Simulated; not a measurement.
# Se2Na2Mo2, PBE0: a self-consistent calculation at fixed positions

Program: an electronic-structure code (development build), plane waves with its own PAW datasets. The cell is a known structure type with other elements put in, at an estimated volume. It was generated, and needn't be a real material.

## Input

Lengths are in Å, energies in eV and positions fractional. Keys for the starting density, mixing and convergence are left out.

```yaml
crystal:
  lattice:
    - [3.669748, 0.0, 0.0]
    - [0.0, 3.669748, 0.0]
    - [0.0, 0.0, 8.154995]
  atoms:
    - { symbol: Se, position: [0.0, 0.5, 0.618] }
    - { symbol: Se, position: [0.5, 0.0, 0.382] }
    - { symbol: Na, position: [0.0, 0.0, 0.0] }
    - { symbol: Na, position: [0.5, 0.5, 0.0] }
    - { symbol: Mo, position: [0.0, 0.5, 0.267] }
    - { symbol: Mo, position: [0.5, 0.0, 0.733] }
kpoints:
  mp_grid: { grid: [3, 3, 1], shift: [0, 0, 0] }
magnetization:
  spin_polarized: false
scf:
  occupations: { method: gaussian, width: 0.0308 }
hamiltonian:
  pseudopotentials: { kind: paw }
  xc: pbe0
basis:
  ecutwfc: 420
```

## Result

The hybrid ran on the mesh above. Its free energy and density were then corrected to a 5×5×3 mesh, by adding the change that a PBE run showed between the two meshes.

- Free energy: -23823.8264 eV per cell, -3970.6377 eV per atom (its zero depends on the PAW datasets)
- Valence electrons: 78
- k-points at the start of the run: 3
- Spin: not polarised

Electrons near each atom are the smooth valence density's integral over a sphere (radii in Å: Se 1.40, Na 1.40, Mo 1.40). The spheres may overlap, only waves up to 11 Å⁻¹ are summed, and the values aren't ionic charges.

| Atom | Electrons |
|---|---|
| Se 1 | 15.01 |
| Se 2 | 15.01 |
| Na 3 | 8.68 |
| Na 4 | 8.68 |
| Mo 5 | 12.41 |
| Mo 6 | 12.41 |

Long-wave Fourier components of the smooth valence density, as its integral over the cell times exp(-iG·r), in electrons:

| h k l | d, Å | Re | Im |
|---|---|---|---|
| 0 0 1 | 8.155 | -7.89 | 0.00 |
| 0 0 2 | 4.077 | -2.24 | 0.00 |
| 0 1 1 | 3.346 | 0.00 | 1.38 |
| 0 1 -1 | 3.346 | 0.00 | -1.38 |
| 1 0 1 | 3.346 | 0.00 | -1.38 |
| 1 0 -1 | 3.346 | 0.00 | 1.38 |
| 0 1 2 | 2.728 | 0.00 | 17.2 |
| 0 1 -2 | 2.728 | 0.00 | -17.2 |
| 1 0 2 | 2.728 | 0.00 | -17.2 |
| 1 0 -2 | 2.728 | 0.00 | 17.2 |
| 0 0 3 | 2.718 | 29.2 | 0.00 |
| 1 1 0 | 2.595 | -20.2 | 0.00 |
| 1 -1 0 | 2.595 | -20.2 | 0.00 |
| 1 1 1 | 2.473 | 27.4 | 0.00 |

This state isn't known to be the ground state.
